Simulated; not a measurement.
# La4Sb4Au4, PBE: a self-consistent calculation at fixed positions

Program: an electronic-structure code (development build), plane waves with its own PAW datasets. The cell is disordered. It was generated, and needn't be a real material.

## Input

Lengths are in Å, energies in eV and positions fractional. Keys for the starting density, mixing and convergence are left out.

```yaml
crystal:
  lattice:
    - [7.640072, -0.418781, 0.588633]
    - [-0.606131, 7.032922, -1.583228]
    - [-0.84209, -0.059923, 6.680809]
  atoms:
    - { symbol: La, position: [0.104447, 0.211551, 0.690036] }
    - { symbol: La, position: [0.175709, 0.6156, 0.138113] }
    - { symbol: Sb, position: [0.634181, 0.798044, 0.071194] }
    - { symbol: Sb, position: [0.51199, 0.314809, 0.638202] }
    - { symbol: Sb, position: [0.830099, 0.489608, 0.82795] }
    - { symbol: Sb, position: [0.743087, 0.118845, 0.395679] }
    - { symbol: Au, position: [0.185038, 0.659104, 0.670434] }
    - { symbol: Au, position: [0.325938, 0.046619, 0.31973] }
    - { symbol: Au, position: [0.040948, 0.195164, 0.190581] }
    - { symbol: Au, position: [0.951632, 0.869346, 0.888069] }
    - { symbol: La, position: [0.550067, 0.361527, 0.129472] }
    - { symbol: La, position: [0.594565, 0.756235, 0.582196] }
kpoints:
  mp_grid: { grid: [3, 3, 3], shift: [0.0, 0.5, 0.5] }
magnetization:
  spin_polarized: false
scf:
  occupations: { method: fermi_dirac }
  lower_state_search: "off"
hamiltonian:
  pseudopotentials: { kind: paw }
  xc: pbe
basis:
  ecutwfc: 420
```

## Result

- Free energy: -103539.9466 eV per cell, -8628.3289 eV per atom (its zero depends on the PAW datasets)
- Energy extrapolated to zero smearing: -103539.8070 eV per cell
- Valence electrons: 180
- k-points at the start of the run: 14
- Spin: not polarised

Electrons near each atom are the smooth valence density's integral over a sphere (radii in Å: La 1.40, Sb 1.40, Au 1.40). The spheres may overlap, only waves up to 11 Å⁻¹ are summed, and the values aren't ionic charges.

| Atom | Electrons |
|---|---|
| La 1 | 8.21 |
| La 2 | 8.17 |
| Sb 3 | 13.15 |
| Sb 4 | 13.29 |
| Sb 5 | 13.32 |
| Sb 6 | 13.26 |
| Au 7 | 17.78 |
| Au 8 | 17.88 |
| Au 9 | 17.83 |
| Au 10 | 17.93 |
| La 11 | 8.25 |
| La 12 | 8.20 |

Long-wave Fourier components of the smooth valence density, as its integral over the cell times exp(-iG·r), in electrons:

| h k l | d, Å | Re | Im |
|---|---|---|---|
| 1 0 0 | 7.557 | 11.1 | -0.07 |
| 0 1 0 | 6.965 | 10.1 | -4.20 |
| 0 0 1 | 6.553 | 3.75 | 2.12 |
| 1 -1 0 | 5.612 | 5.20 | -3.53 |
| 0 1 -1 | 5.422 | 19.5 | 50.5 |
| 1 0 -1 | 5.170 | 28.4 | 1.12 |
| 1 0 1 | 4.757 | 14.3 | 25.4 |
| 1 1 0 | 4.740 | 4.15 | 2.46 |
| 1 -1 1 | 4.539 | 38.6 | -1.08 |
| 0 1 1 | 4.312 | -29.5 | -12.6 |
| 1 1 -1 | 4.283 | 17.5 | -16.1 |
| 1 -1 -1 | 4.031 | 2.94 | 1.61 |
| 2 0 0 | 3.778 | 3.62 | -19.9 |
| 2 -1 0 | 3.583 | -5.58 | 27.0 |

This state isn't known to be the ground state.
